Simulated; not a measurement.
# Si2Mn2Dy, PBE: a self-consistent calculation at fixed positions

Program: an electronic-structure code (development build), plane waves with its own PAW datasets. The cell is a crystal's, with a point defect. It was generated, and needn't be a real material.

## Input

Lengths are in Å, energies in eV and positions fractional. Keys for the starting density, mixing and convergence are left out.

```yaml
crystal:
  lattice:
    - [-0.052368, 3.871205, 0.110057]
    - [3.7627, -0.052368, -0.082404]
    - [1.96501, 1.762714, -5.252164]
  atoms:
    - { symbol: Si, position: [0.745816, 0.324724, 0.43843] }
    - { symbol: Mn, position: [0.234114, 0.726982, 0.505793] }
    - { symbol: Dy, position: [0.04067, 0.034181, 0.967449] }
    - { symbol: Si, position: [0.392872, 0.335754, 0.240934] }
    - { symbol: Mn, position: [0.644913, 0.595942, 0.752518] }
kpoints:
  mp_grid: { grid: [5, 5, 4], shift: [0.0, 0.5, 0.5] }
magnetization:
  spin_polarized: false
scf:
  occupations: { method: fermi_dirac }
  lower_state_search: "off"
hamiltonian:
  pseudopotentials: { kind: paw }
  xc: pbe
basis:
  ecutwfc: 420
```

## Result

- Free energy: -19671.0457 eV per cell, -3934.2091 eV per atom (its zero depends on the PAW datasets)
- Energy extrapolated to zero smearing: -19670.6620 eV per cell
- Valence electrons: 58
- k-points at the start of the run: 50
- Spin: not polarised

Electrons near each atom are the smooth valence density's integral over a sphere (radii in Å: Si 1.40, Mn 1.40, Dy 1.40). The spheres may overlap, only waves up to 11 Å⁻¹ are summed, and the values aren't ionic charges.

| Atom | Electrons |
|---|---|
| Si 1 | 3.91 |
| Mn 2 | 15.04 |
| Dy 3 | 18.04 |
| Si 4 | 4.09 |
| Mn 5 | 14.89 |

Long-wave Fourier components of the smooth valence density, as the integral over the cell of the density times exp(-iG·r), in electrons:

| h k l | d, Å | Re | Im |
|---|---|---|---|
| 0 0 1 | 5.256 | 1.18 | 13.4 |
| 1 0 0 | 3.695 | 6.50 | -5.43 |
| 0 1 1 | 3.587 | 7.44 | -18.6 |
| 1 0 1 | 3.565 | 3.80 | 3.61 |
| 0 1 0 | 3.494 | 1.10 | 11.9 |
| 1 -1 0 | 2.730 | 11.3 | -3.80 |
| 1 0 -1 | 2.671 | 16.8 | 9.07 |
| 1 1 1 | 2.661 | 11.3 | -4.45 |
| 0 0 2 | 2.628 | 10.2 | 4.57 |
| 0 1 2 | 2.618 | 18.7 | 6.08 |
| 1 0 2 | 2.527 | 16.6 | -14.2 |
| 0 1 -1 | 2.512 | 17.7 | -5.78 |
| 1 -1 -1 | 2.495 | 17.9 | -10.8 |
| 1 1 0 | 2.382 | 18.7 | -11.1 |

This state isn't known to be the ground state. Spin polarisation was switched off, and a magnetic state may lie much lower.
